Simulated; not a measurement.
# C2Rb2Pd, PBE: a self-consistent calculation at fixed positions

Program: an electronic-structure code (development build), plane waves with its own PAW datasets. The cell is strained, with displaced atoms. It was generated, and needn't be a real material.

## Input

Lengths are in Å, energies in eV and positions fractional. Keys for the starting density, mixing and convergence are left out.

```yaml
crystal:
  lattice:
    - [2.5938, 4.547841, 0.179415]
    - [-2.539192, 4.516312, 0.200961]
    - [-0.021267, 0.21677, 5.24345]
  atoms:
    - { symbol: C, position: [0.98152, 0.996084, 0.379695] }
    - { symbol: C, position: [0.023741, 0.986935, 0.607053] }
    - { symbol: Rb, position: [0.337164, 0.335727, 0.263546] }
    - { symbol: Rb, position: [0.685036, 0.657896, 0.723649] }
    - { symbol: Pd, position: [0.008855, 0.007068, 0.988658] }
kpoints:
  mp_grid: { grid: [4, 4, 4], shift: [0.0, 0.0, 0.0] }
magnetization:
  spin_polarized: false
scf:
  occupations: { method: fermi_dirac }
  lower_state_search: "off"
hamiltonian:
  pseudopotentials: { kind: paw }
  xc: pbe
basis:
  ecutwfc: 420
```

## Result

- Free energy: -14008.9579 eV per cell, -2801.7916 eV per atom (its zero depends on the PAW datasets)
- Energy extrapolated to zero smearing: -14008.9579 eV per cell
- Valence electrons: 44
- k-points at the start of the run: 36
- Spin: not polarised

Electrons near each atom are the smooth valence density's integral over a sphere (radii in Å: C 1.06, Rb 1.40, Pd 1.40). The spheres may overlap, only waves up to 11 Å⁻¹ are summed, and the values aren't ionic charges.

| Atom | Electrons |
|---|---|
| C 1 | 4.38 |
| C 2 | 4.39 |
| Rb 3 | 7.49 |
| Rb 4 | 7.49 |
| Pd 5 | 17.56 |

Long-wave Fourier components of the smooth valence density, as its integral over the cell times exp(-iG·r), in electrons:

| h k l | d, Å | Re | Im |
|---|---|---|---|
| 0 0 1 | 5.230 | 8.68 | 0.83 |
| 1 1 0 | 4.520 | 15.0 | -0.93 |
| 1 0 0 | 4.488 | 15.6 | -0.54 |
| 0 1 0 | 4.439 | 14.8 | -0.44 |
| 1 1 1 | 3.570 | 18.7 | -0.77 |
| 0 1 1 | 3.469 | 1.07 | -0.52 |
| 1 0 1 | 3.463 | 1.19 | 0.34 |
| 1 0 -1 | 3.351 | 17.0 | -2.33 |
| 0 1 -1 | 3.306 | 17.2 | -1.66 |
| 1 1 -1 | 3.287 | 0.67 | -1.45 |
| 0 0 2 | 2.615 | 4.28 | 1.01 |
| 2 1 0 | 2.613 | 20.6 | -2.31 |
| 1 2 0 | 2.584 | 20.5 | -1.31 |
| 1 -1 0 | 2.566 | 20.3 | -0.96 |

This state isn't known to be the ground state.
